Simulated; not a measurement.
# Cl8Li6Co, r2SCAN: a self-consistent calculation at fixed positions

Program: an electronic-structure code (development build), plane waves with its own PAW datasets. The cell is disordered. It was generated, and needn't be a real material.

## Input

Lengths are in Å, energies in eV and positions fractional. Keys for the starting density, mixing and convergence are left out.

```yaml
crystal:
  lattice:
    - [6.313489, -1.326581, 0.20453]
    - [-0.338001, 6.913396, -0.447117]
    - [0.77854, -1.110159, 6.448895]
  atoms:
    - { symbol: Cl, position: [0.290851, 0.404402, 0.895766] }
    - { symbol: Cl, position: [0.047746, 0.782674, 0.67844] }
    - { symbol: Cl, position: [0.980936, 0.300733, 0.21337] }
    - { symbol: Cl, position: [0.359073, 0.617746, 0.623903] }
    - { symbol: Cl, position: [0.624455, 0.925963, 0.534853] }
    - { symbol: Cl, position: [0.906446, 0.08932, 0.862164] }
    - { symbol: Cl, position: [0.64354, 0.327775, 0.946351] }
    - { symbol: Cl, position: [0.65702, 0.747895, 0.849222] }
    - { symbol: Li, position: [0.276923, 0.042009, 0.980926] }
    - { symbol: Li, position: [0.748475, 0.570311, 0.429922] }
    - { symbol: Li, position: [0.485683, 0.168061, 0.353237] }
    - { symbol: Li, position: [0.966683, 0.371381, 0.630829] }
    - { symbol: Li, position: [0.382349, 0.730098, 0.205388] }
    - { symbol: Li, position: [0.983166, 0.638807, 0.033204] }
    - { symbol: Co, position: [0.039553, 0.976652, 0.376479] }
kpoints:
  mp_grid: { grid: [3, 3, 3], shift: [0.0, 0.0, 0.5] }
magnetization:
  spin_polarized: false
scf:
  occupations: { method: fermi_dirac }
  lower_state_search: "off"
hamiltonian:
  pseudopotentials: { kind: paw }
  xc: r2scan
basis:
  ecutwfc: 500
```

## Result

- Free energy: -15034.8964 eV per cell, -1002.3264 eV per atom (its zero depends on the PAW datasets)
- Energy extrapolated to zero smearing: -15034.7285 eV per cell
- Valence electrons: 91
- k-points at the start of the run: 14
- Spin: not polarised

Electrons near each atom are the smooth valence density's integral over a sphere (radii in Å: Cl 1.28, Li 1.40, Co 1.39). The spheres may overlap, only waves up to 11 Å⁻¹ are summed, and the values aren't ionic charges.

| Atom | Electrons |
|---|---|
| Cl 1 | 6.27 |
| Cl 2 | 6.25 |
| Cl 3 | 6.23 |
| Cl 4 | 6.30 |
| Cl 5 | 6.25 |
| Cl 6 | 6.25 |
| Cl 7 | 6.22 |
| Cl 8 | 6.28 |
| Li 9 | 2.44 |
| Li 10 | 2.46 |
| Li 11 | 2.32 |
| Li 12 | 2.49 |
| Li 13 | 2.40 |
| Li 14 | 2.46 |
| Co 15 | 16.01 |

Long-wave Fourier components of the smooth valence density, as its integral over the cell times exp(-iG·r), in electrons:

| h k l | d, Å | Re | Im |
|---|---|---|---|
| 0 1 0 | 6.572 | 10.9 | 4.22 |
| 0 0 1 | 6.349 | -4.48 | 5.36 |
| 1 0 0 | 6.190 | 15.4 | 0.68 |
| 0 1 -1 | 5.106 | -6.15 | -2.64 |
| 1 -1 0 | 5.106 | 13.6 | 6.07 |
| 1 0 1 | 4.748 | -10.4 | -7.93 |
| 1 -1 1 | 4.612 | -11.0 | -0.55 |
| 1 0 -1 | 4.172 | -3.67 | 12.5 |
| 0 1 1 | 4.168 | -19.2 | -21.1 |
| 1 1 0 | 4.077 | 15.6 | -0.72 |
| 1 -1 -1 | 3.550 | 3.19 | 2.05 |
| 1 1 -1 | 3.494 | 3.17 | 4.82 |
| 1 1 1 | 3.371 | -14.2 | -4.43 |
| 0 2 0 | 3.286 | 5.19 | 5.94 |

This state isn't known to be the ground state.
